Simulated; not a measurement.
# F4Cu2, a composed functional: a self-consistent calculation at fixed positions

Program: an electronic-structure code (development build), plane waves with its own PAW datasets. The cell is a known structure type with other elements put in, at an estimated volume. It was generated, and needn't be a real material.

## Input

Lengths are in Å, energies in eV and positions fractional. Keys for the starting density, mixing and convergence are left out.

```yaml
crystal:
  lattice:
    - [4.782702, 0.0, 0.0]
    - [0.0, 4.782702, 0.0]
    - [0.0, 0.0, 3.171805]
  atoms:
    - { symbol: F, position: [0.30369, 0.30369, 0.0] }
    - { symbol: F, position: [0.19631, 0.80369, 0.5] }
    - { symbol: F, position: [0.69631, 0.69631, 0.0] }
    - { symbol: F, position: [0.80369, 0.19631, 0.5] }
    - { symbol: Cu, position: [0.0, 0.0, 0.0], spin: 1.0 }
    - { symbol: Cu, position: [0.5, 0.5, 0.5], spin: -1.0 }
kpoints:
  mp_grid: { grid: [2, 2, 3], shift: [0, 0, 0] }
magnetization:
  spin_polarized: true
scf:
  occupations: { method: gaussian, width: 0.258 }
hamiltonian:
  pseudopotentials: { kind: paw }
  xc:
    exchange: hjs_pbesol
    correlation: pbesol
    exx: { coeff: 0.301, omega: 0.253 }
basis:
  ecutwfc: 420
```

## Result

- Free energy: -16411.6914 eV per cell, -2735.2819 eV per atom (its zero depends on the PAW datasets)
- Energy extrapolated to zero smearing: -16411.6914 eV per cell
- Valence electrons: 66
- k-points at the start of the run: 6
- Spin: collinear
- Total spin moment of the cell: about 0.0 μB

Electrons near each atom are the smooth valence density's integral over a sphere (radii in Å: F 0.96, Cu 1.40). The spheres may overlap, only waves up to 11 Å⁻¹ are summed, and the values aren't ionic charges. The spin moments are the program's own, from other spheres that don't overlap.

| Atom | Electrons | Spin moment, μB |
|---|---|---|
| F 1 | 6.76 | 0.02 |
| F 2 | 6.76 | -0.02 |
| F 3 | 6.76 | 0.02 |
| F 4 | 6.76 | -0.02 |
| Cu 5 | 18.37 | 0.87 |
| Cu 6 | 18.37 | -0.87 |

Long-wave Fourier components of the smooth valence density, as its integral over the cell times exp(-iG·r), in electrons:

| h k l | d, Å | Re | Im |
|---|---|---|---|
| 1 1 0 | 3.382 | 32.5 | 0.00 |
| 1 -1 0 | 3.382 | 32.5 | 0.00 |
| 0 1 1 | 2.643 | 20.3 | 0.00 |
| 0 1 -1 | 2.643 | 20.3 | 0.00 |
| 1 0 1 | 2.643 | 20.3 | 0.00 |
| 1 0 -1 | 2.643 | 20.3 | 0.00 |
| 0 2 0 | 2.391 | 10.9 | 0.00 |
| 2 0 0 | 2.391 | 10.9 | 0.00 |
| 1 1 1 | 2.313 | -16.4 | 0.00 |
| 1 1 -1 | 2.313 | -16.4 | 0.00 |
| 1 -1 1 | 2.313 | 16.4 | 0.00 |
| 1 -1 -1 | 2.313 | 16.4 | 0.00 |
| 1 2 0 | 2.139 | 10.3 | 0.00 |
| 1 -2 0 | 2.139 | -10.3 | 0.00 |

This state isn't known to be the ground state.
